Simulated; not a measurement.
# SnF2N2H4, r2SCAN: a self-consistent calculation at fixed positions

Program: an electronic-structure code (development build), plane waves with its own PAW datasets. The cell is a slab in vacuum. It was generated, and needn't be a real material.

## Input

Lengths are in Å, energies in eV and positions fractional. Keys for the starting density, mixing and convergence are left out.

```yaml
crystal:
  lattice:
    - [3.245735, 0.0, 0.0]
    - [0.003669, 5.036087, 0.0]
    - [0.0, 0.0, 21.11432762]
  atoms:
    - { symbol: Sn, position: [0.051143, 0.960313, 0.40257024] }
    - { symbol: F, position: [0.525899, 0.99233, 0.58656373] }
    - { symbol: F, position: [0.068757, 0.660907, 0.46119891] }
    - { symbol: "N", position: [0.541717, 0.13327, 0.45592276] }
    - { symbol: "N", position: [0.024796, 0.522524, 0.59742976] }
    - { symbol: H, position: [0.561719, 0.346936, 0.46328039] }
    - { symbol: H, position: [0.061238, 0.30746, 0.59129917] }
    - { symbol: H, position: [0.538988, 0.078942, 0.50946585] }
    - { symbol: H, position: [0.040342, 0.569427, 0.54847338] }
kpoints:
  mp_grid: { grid: [6, 4, 1], shift: [0.0, 0.5, 0.0] }
magnetization:
  spin_polarized: false
scf:
  occupations: { method: fermi_dirac }
  lower_state_search: "off"
hamiltonian:
  pseudopotentials: { kind: paw }
  xc: r2scan
efield:
  axis: 3
  dipole_correction: true
basis:
  ecutwfc: 500
```

## Result

- Free energy: -8487.4899 eV per cell, -943.0544 eV per atom (its zero depends on the PAW datasets)
- Energy extrapolated to zero smearing: -8487.4330 eV per cell
- Valence electrons: 42
- k-points at the start of the run: 12
- Spin: not polarised

Electrons near each atom are the smooth valence density's integral over a sphere (radii in Å: Sn 1.40, F 0.96, N 1.02, H 0.66). The spheres may overlap, only waves up to 11 Å⁻¹ are summed, and the values aren't ionic charges.

| Atom | Electrons |
|---|---|
| Sn 1 | 12.42 |
| F 2 | 6.53 |
| F 3 | 6.75 |
| N 4 | 5.18 |
| N 5 | 4.70 |
| H 6 | 0.82 |
| H 7 | 0.82 |
| H 8 | 0.71 |
| H 9 | 0.89 |

Long-wave Fourier components of the smooth valence density, as its integral over the cell times exp(-iG·r), in electrons:

| h k l | d, Å | Re | Im |
|---|---|---|---|
| 0 0 1 | 21.114 | -36.5 | -3.75 |
| 0 0 2 | 10.557 | 22.4 | 6.36 |
| 0 0 3 | 7.038 | -5.13 | -7.48 |
| 0 0 4 | 5.279 | -9.13 | 7.59 |
| 0 1 0 | 5.036 | 11.9 | 4.59 |
| 0 1 1 | 4.899 | -8.16 | -9.32 |
| 0 1 -1 | 4.899 | -11.3 | 1.42 |
| 0 1 2 | 4.545 | 1.51 | 10.4 |
| 0 1 -2 | 4.545 | 6.72 | -5.79 |
| 0 0 5 | 4.223 | 16.5 | -7.48 |
| 0 1 3 | 4.096 | 5.41 | -7.53 |
| 0 1 -3 | 4.096 | -0.13 | 6.66 |
| 0 1 4 | 3.644 | -10.2 | 2.07 |
| 0 1 -4 | 3.644 | -5.77 | -4.07 |

This state isn't known to be the ground state.
